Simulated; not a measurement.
# SeRbCsCl6, revPBE with spin-orbit coupling: a self-consistent calculation at fixed positions

Program: an electronic-structure code (development build), plane waves with its own PAW datasets. The cell is a crystal's, with a point defect. It was generated, and needn't be a real material.

## Input

Lengths are in Å, energies in eV and positions fractional. Keys for the starting density, mixing and convergence are left out.

```yaml
crystal:
  lattice:
    - [0.010094, 5.240614, 5.247404]
    - [5.145338, 0.113753, 5.143746]
    - [5.256882, 5.248499, 0.002209]
  atoms:
    - { symbol: Se, position: [0.012652, 0.958984, 0.992517] }
    - { symbol: Rb, position: [0.249378, 0.240391, 0.254424] }
    - { symbol: Cs, position: [0.774634, 0.745524, 0.755588] }
    - { symbol: Cl, position: [0.739742, 0.244643, 0.23239] }
    - { symbol: Cl, position: [0.249287, 0.761576, 0.249617] }
    - { symbol: Cl, position: [0.222238, 0.743882, 0.770448] }
    - { symbol: Cl, position: [0.747141, 0.24649, 0.753441] }
    - { symbol: Cl, position: [0.248118, 0.249574, 0.764929] }
    - { symbol: Cl, position: [0.785126, 0.786145, 0.208419] }
kpoints:
  mp_grid: { grid: [3, 3, 3], shift: [0.0, 0.0, 0.5] }
magnetization:
  noncollinear: true
  spin_orbit: true
scf:
  occupations: { method: fermi_dirac }
hamiltonian:
  pseudopotentials: { kind: paw_fr }
  xc: revpbe
total_charge: -1
basis:
  ecutwfc: 420
```

## Result

- Free energy: -20926.1757 eV per cell, -2325.1306 eV per atom (its zero depends on the PAW datasets)
- Energy extrapolated to zero smearing: -20926.1138 eV per cell
- Valence electrons: 77
- k-points at the start of the run: 14
- Spin: spinor wavefunctions, with every site's spin moment under 0.01 μB

Electrons near each atom are the smooth valence density's integral over a sphere (radii in Å: Se 1.40, Rb 1.40, Cs 1.40, Cl 1.28). The spheres may overlap, only waves up to 11 Å⁻¹ are summed, and the values aren't ionic charges.

| Atom | Electrons |
|---|---|
| Se 1 | 15.05 |
| Rb 2 | 7.45 |
| Cs 3 | 6.72 |
| Cl 4 | 6.20 |
| Cl 5 | 6.22 |
| Cl 6 | 6.25 |
| Cl 7 | 6.22 |
| Cl 8 | 6.21 |
| Cl 9 | 6.36 |

Long-wave Fourier components of the smooth valence density, as its integral over the cell times exp(-iG·r), in electrons:

| h k l | d, Å | Re | Im |
|---|---|---|---|
| 1 1 1 | 6.044 | 13.3 | 3.36 |
| 0 0 1 | 6.040 | 17.8 | 0.42 |
| 1 0 0 | 6.028 | 17.0 | -1.78 |
| 0 1 0 | 5.869 | 15.6 | 2.52 |
| 0 1 1 | 5.194 | 11.9 | 2.88 |
| 1 1 0 | 5.193 | 12.8 | 6.67 |
| 1 0 1 | 5.186 | 12.1 | 1.84 |
| 1 1 2 | 3.714 | 12.0 | 1.08 |
| 1 0 -1 | 3.709 | 13.2 | -1.23 |
| 2 1 1 | 3.708 | 12.0 | 5.19 |
| 1 2 1 | 3.636 | 11.4 | 5.52 |
| 0 1 -1 | 3.632 | 12.4 | 5.36 |
| 1 -1 0 | 3.627 | 11.4 | -6.00 |
| 0 1 2 | 3.163 | 10.0 | 5.10 |

A later search on this cell and these settings reached a state 1.5 meV per atom lower, so the state above isn't the ground state.
